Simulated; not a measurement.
# Ag4, r2SCAN: a self-consistent calculation at fixed positions

Program: an electronic-structure code (development build), plane waves with its own PAW datasets. The cell is strained, with displaced atoms. It was generated, and needn't be a real material.

## Input

Lengths are in Å, energies in eV and positions fractional. Keys for the starting density, mixing and convergence are left out.

```yaml
crystal:
  lattice:
    - [-2.035368, 2.030841, 4.040485]
    - [2.002717, -2.032164, 4.02482]
    - [1.997607, 2.010067, -0.008493]
  atoms:
    - { symbol: Ag, position: [0.003211, 0.99192, 0.023902] }
    - { symbol: Ag, position: [0.008329, 0.503032, 0.510174] }
    - { symbol: Ag, position: [0.503629, 0.990603, 0.510209] }
    - { symbol: Ag, position: [0.489408, 0.50068, 0.979573] }
kpoints:
  mp_grid: { grid: [4, 4, 6], shift: [0.5, 0.5, 0.5] }
magnetization:
  spin_polarized: false
scf:
  occupations: { method: cold, width: 0.0222 }
  lower_state_search: "off"
hamiltonian:
  pseudopotentials: { kind: paw }
  xc: r2scan
basis:
  ecutwfc: 500
```

## Result

- Free energy: -30415.6572 eV per cell, -7603.9143 eV per atom (its zero depends on the PAW datasets)
- Energy extrapolated to zero smearing: -30415.6573 eV per cell
- Valence electrons: 76
- k-points at the start of the run: 48
- Spin: not polarised

Electrons near each atom are the smooth valence density's integral over a sphere (radii in Å: Ag 1.40). The spheres may overlap, only waves up to 11 Å⁻¹ are summed, and the values aren't ionic charges.

| Atom | Electrons |
|---|---|
| Ag 1 | 18.20 |
| Ag 2 | 18.20 |
| Ag 3 | 18.19 |
| Ag 4 | 18.20 |

Long-wave Fourier components of the smooth valence density, as its integral over the cell times exp(-iG·r), in electrons:

| h k l | d, Å | Re | Im |
|---|---|---|---|
| 1 0 0 | 4.682 | 0.01 | -1.85 |
| 0 1 0 | 4.658 | -0.04 | 2.11 |
| 1 1 0 | 4.033 | 0.01 | 1.93 |
| 1 -1 0 | 2.864 | -0.01 | 1.41 |
| 0 0 1 | 2.834 | -0.19 | 1.29 |
| 2 1 0 | 2.439 | 0.17 | 0.20 |
| 0 1 -1 | 2.430 | -0.05 | 2.68 |
| 1 2 0 | 2.429 | -0.01 | -1.71 |
| 1 0 1 | 2.426 | 0.08 | -3.52 |
| 1 0 -1 | 2.423 | -0.08 | 2.32 |
| 0 1 1 | 2.412 | -0.01 | -3.14 |
| 2 0 0 | 2.341 | 40.3 | -0.58 |
| 0 2 0 | 2.329 | 40.1 | 1.74 |
| 1 1 -1 | 2.325 | 40.0 | 2.08 |

This state isn't known to be the ground state.
